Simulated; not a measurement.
# B3Ni9Li3, revPBE: a self-consistent calculation at fixed positions

Program: an electronic-structure code (development build), plane waves with its own PAW datasets. The cell is a known structure type with other elements put in, then strained and with its atoms displaced. It was generated, and needn't be a real material.

## Input

Lengths are in Å, energies in eV and positions fractional. Keys for the starting density, mixing and convergence are left out.

```yaml
crystal:
  lattice:
    - [4.306889, 7.302042, -0.09385]
    - [-4.253533, 7.271236, -0.247532]
    - [0.046058, -0.059069, 2.482823]
  atoms:
    - { symbol: B, position: [0.006364, 0.998225, 0.511543] }
    - { symbol: B, position: [0.319475, 0.336189, 0.97279] }
    - { symbol: B, position: [0.664652, 0.675378, 0.944035] }
    - { symbol: Ni, position: [0.523962, 0.323912, 0.513655] }
    - { symbol: Ni, position: [0.324454, 0.145392, 0.571154] }
    - { symbol: Ni, position: [0.165892, 0.516003, 0.477272] }
    - { symbol: Ni, position: [0.847916, 0.685139, 0.493325] }
    - { symbol: Ni, position: [0.484659, 0.840768, 0.532553] }
    - { symbol: Ni, position: [0.677549, 0.473214, 0.456073] }
    - { symbol: Li, position: [0.325107, 0.674936, 0.972053] }
    - { symbol: Li, position: [0.633305, 0.016341, 0.944557] }
    - { symbol: Li, position: [0.013783, 0.333204, 0.913866] }
    - { symbol: Ni, position: [0.805318, 0.173443, 0.977798] }
    - { symbol: Ni, position: [0.166292, 0.029674, 0.013212] }
    - { symbol: Ni, position: [0.004794, 0.829862, 0.046036] }
kpoints:
  mp_grid: { grid: [3, 3, 7], shift: [0.0, 0.0, 0.5] }
magnetization:
  spin_polarized: false
scf:
  occupations: { method: fermi_dirac, width: 0.0275 }
  lower_state_search: "off"
hamiltonian:
  pseudopotentials: { kind: paw }
  xc: revpbe
basis:
  ecutwfc: 420
```

## Result

- Free energy: -53677.2949 eV per cell, -3578.4863 eV per atom (its zero depends on the PAW datasets)
- Energy extrapolated to zero smearing: -53677.2874 eV per cell
- Valence electrons: 180
- k-points at the start of the run: 32
- Spin: not polarised

Electrons near each atom are the smooth valence density's integral over a sphere (radii in Å: B 1.15, Ni 1.38, Li 1.40). The spheres may overlap, only waves up to 11 Å⁻¹ are summed, and the values aren't ionic charges.

| Atom | Electrons |
|---|---|
| B 1 | 3.52 |
| B 2 | 3.43 |
| B 3 | 3.29 |
| Ni 4 | 18.10 |
| Ni 5 | 18.30 |
| Ni 6 | 18.23 |
| Ni 7 | 18.02 |
| Ni 8 | 18.21 |
| Ni 9 | 18.04 |
| Li 10 | 2.96 |
| Li 11 | 3.07 |
| Li 12 | 2.99 |
| Ni 13 | 18.11 |
| Ni 14 | 18.27 |
| Ni 15 | 18.30 |

Long-wave Fourier components of the smooth valence density, as its integral over the cell times exp(-iG·r), in electrons:

| h k l | d, Å | Re | Im |
|---|---|---|---|
| 1 0 0 | 7.404 | 0.66 | 0.14 |
| 0 1 0 | 7.349 | 4.51 | -3.31 |
| 1 1 0 | 7.280 | 2.05 | 1.48 |
| 1 -1 0 | 4.278 | 14.1 | -40.7 |
| 2 1 0 | 4.237 | 8.79 | 44.5 |
| 1 2 0 | 4.206 | 6.86 | -44.5 |
| 2 0 0 | 3.702 | -4.97 | -5.71 |
| 0 2 0 | 3.675 | -3.41 | -3.03 |
| 2 2 0 | 3.640 | -4.01 | 7.63 |
| 2 -1 0 | 2.803 | 12.4 | -5.71 |
| 1 -2 0 | 2.794 | 10.2 | -2.52 |
| 3 1 0 | 2.784 | 0.93 | -6.17 |
| 3 2 0 | 2.764 | 4.17 | 5.11 |
| 1 3 0 | 2.761 | 0.10 | -0.17 |

This state isn't known to be the ground state.
